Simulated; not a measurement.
# Ga2Ca2N2, PBE: a self-consistent calculation at fixed positions

Program: an electronic-structure code (development build), plane waves with its own PAW datasets. The cell is strained, with displaced atoms. It was generated, and needn't be a real material.

## Input

Lengths are in Å, energies in eV and positions fractional. Keys for the starting density, mixing and convergence are left out.

```yaml
crystal:
  lattice:
    - [3.545317, 0.029361, 0.001949]
    - [0.029361, 3.574518, -0.01491]
    - [0.004126, -0.031566, 7.455754]
  atoms:
    - { symbol: Ga, position: [0.987503, 0.513312, 0.09226] }
    - { symbol: Ga, position: [0.49171, 0.04167, 0.908749] }
    - { symbol: Ca, position: [0.040779, 0.502381, 0.659158] }
    - { symbol: Ca, position: [0.511621, 0.984508, 0.337587] }
    - { symbol: "N", position: [0.998251, 0.512593, 0.337431] }
    - { symbol: "N", position: [0.479591, 0.009503, 0.674448] }
kpoints:
  mp_grid: { grid: [5, 5, 3], shift: [0.0, 0.0, 0.5] }
magnetization:
  spin_polarized: false
scf:
  occupations: { method: cold, width: 0.0621 }
  lower_state_search: "off"
hamiltonian:
  pseudopotentials: { kind: paw }
  xc: pbe
basis:
  ecutwfc: 420
```

## Result

- Free energy: -11971.5318 eV per cell, -1995.2553 eV per atom (its zero depends on the PAW datasets)
- Energy extrapolated to zero smearing: -11971.5315 eV per cell
- Valence electrons: 56
- k-points at the start of the run: 38
- Spin: not polarised

Electrons near each atom are the smooth valence density's integral over a sphere (radii in Å: Ga 1.40, Ca 1.40, N 1.02). The spheres may overlap, only waves up to 11 Å⁻¹ are summed, and the values aren't ionic charges.

| Atom | Electrons |
|---|---|
| Ga 1 | 12.36 |
| Ga 2 | 12.54 |
| Ca 3 | 8.69 |
| Ca 4 | 8.64 |
| N 5 | 4.86 |
| N 6 | 4.92 |

Long-wave Fourier components of the smooth valence density, as its integral over the cell times exp(-iG·r), in electrons:

| h k l | d, Å | Re | Im |
|---|---|---|---|
| 0 0 1 | 7.456 | 6.12 | 0.01 |
| 0 0 2 | 3.728 | -1.72 | 0.14 |
| 0 1 0 | 3.574 | -0.33 | -0.94 |
| 1 0 0 | 3.545 | -0.17 | -1.37 |
| 0 1 -1 | 3.233 | -2.47 | -8.16 |
| 0 1 1 | 3.212 | 2.75 | 4.54 |
| 1 0 1 | 3.203 | 2.47 | -5.64 |
| 1 0 -1 | 3.200 | -3.09 | 7.62 |
| 0 1 -2 | 2.591 | -2.44 | -19.4 |
| 1 0 2 | 2.570 | -0.29 | -17.9 |
| 0 1 2 | 2.569 | 1.28 | 17.6 |
| 1 0 -2 | 2.567 | 1.33 | 19.2 |
| 1 1 0 | 2.538 | -31.7 | 2.93 |
| 1 -1 0 | 2.496 | -30.8 | -2.72 |

This state isn't known to be the ground state.
